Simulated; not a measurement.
# C2H6, a composed functional: a self-consistent calculation at fixed positions

Program: an electronic-structure code (development build), plane waves with its own PAW datasets. The system is an isolated atom, molecule or cluster in a periodic box.

## Input

Lengths are in Å, energies in eV and positions fractional. Keys for the starting density, mixing and convergence are left out.

```yaml
crystal:
  lattice:
    - [11.390828, 0.0, 0.0]
    - [0.0, 11.422611, 0.0]
    - [0.0, 0.0, 12.189763]
  atoms:
    - { symbol: C, position: [0.501061422, 0.459693903, 0.445619896], spin: 0.5 }
    - { symbol: C, position: [0.496018098, 0.537363314, 0.554500684], spin: 0.5 }
    - { symbol: H, position: [0.503225694, 0.505599992, 0.378660625] }
    - { symbol: H, position: [0.565395292, 0.39905535, 0.450454018] }
    - { symbol: H, position: [0.414262905, 0.415721847, 0.447932246] }
    - { symbol: H, position: [0.48302523, 0.492263586, 0.621339375] }
    - { symbol: H, position: [0.585737095, 0.581452466, 0.555410436] }
    - { symbol: H, position: [0.43217902, 0.60094465, 0.539793961] }
kpoints:
  mp_grid: { grid: [1, 1, 1], shift: [0.0, 0.0, 0.0] }
magnetization:
  spin_polarized: true
scf:
  occupations: { method: fermi_dirac }
hamiltonian:
  pseudopotentials: { kind: paw }
  xc: { exchange: { slater: 0.84, rpw86: 0.16 }, correlation: pbe }
basis:
  ecutwfc: 420
total_charge: 1
```

## Result

- Free energy: -562.3433 eV per cell, -70.2929 eV per atom (its zero depends on the PAW datasets)
- Energy extrapolated to zero smearing: -562.3233 eV per cell
- Valence electrons: 13
- k-points at the start of the run: 1
- Spin: collinear
- Total spin moment of the cell: about 1.0 μB

Electrons near each atom are the smooth valence density's integral over a sphere (radii in Å: C 1.06, H 0.66). The spheres may overlap, only waves up to 11 Å⁻¹ are summed, and the values aren't ionic charges. The spin moments are the program's own, from other spheres that don't overlap.

| Atom | Electrons | Spin moment, μB |
|---|---|---|
| C 1 | 4.62 | 0.05 |
| C 2 | 4.55 | 0.05 |
| H 3 | 1.01 | 0.01 |
| H 4 | 0.95 | 0.00 |
| H 5 | 0.72 | 0.12 |
| H 6 | 1.00 | 0.01 |
| H 7 | 0.68 | 0.12 |
| H 8 | 0.90 | 0.00 |

Long-wave Fourier components of the smooth valence density, as its integral over the cell times exp(-iG·r), in electrons:

| h k l | d, Å | Re | Im |
|---|---|---|---|
| 0 0 1 | 12.190 | -11.6 | -0.03 |
| 0 1 0 | 11.423 | -11.9 | -0.10 |
| 1 0 0 | 11.391 | -12.3 | -0.16 |
| 0 1 1 | 8.335 | 9.47 | 0.10 |
| 0 1 -1 | 8.335 | 11.6 | 0.06 |
| 1 0 1 | 8.323 | 11.0 | 0.17 |
| 1 0 -1 | 8.323 | 10.8 | 0.10 |
| 1 1 0 | 8.066 | 11.3 | 0.24 |
| 1 -1 0 | 8.066 | 11.1 | 0.05 |
| 1 1 1 | 6.726 | -9.08 | -0.23 |
| 1 1 -1 | 6.726 | -10.9 | -0.18 |
| 1 -1 1 | 6.726 | -10.9 | -0.07 |
| 1 -1 -1 | 6.726 | -8.83 | -0.03 |
| 0 0 2 | 6.095 | 8.00 | 0.06 |

This state isn't known to be the ground state.
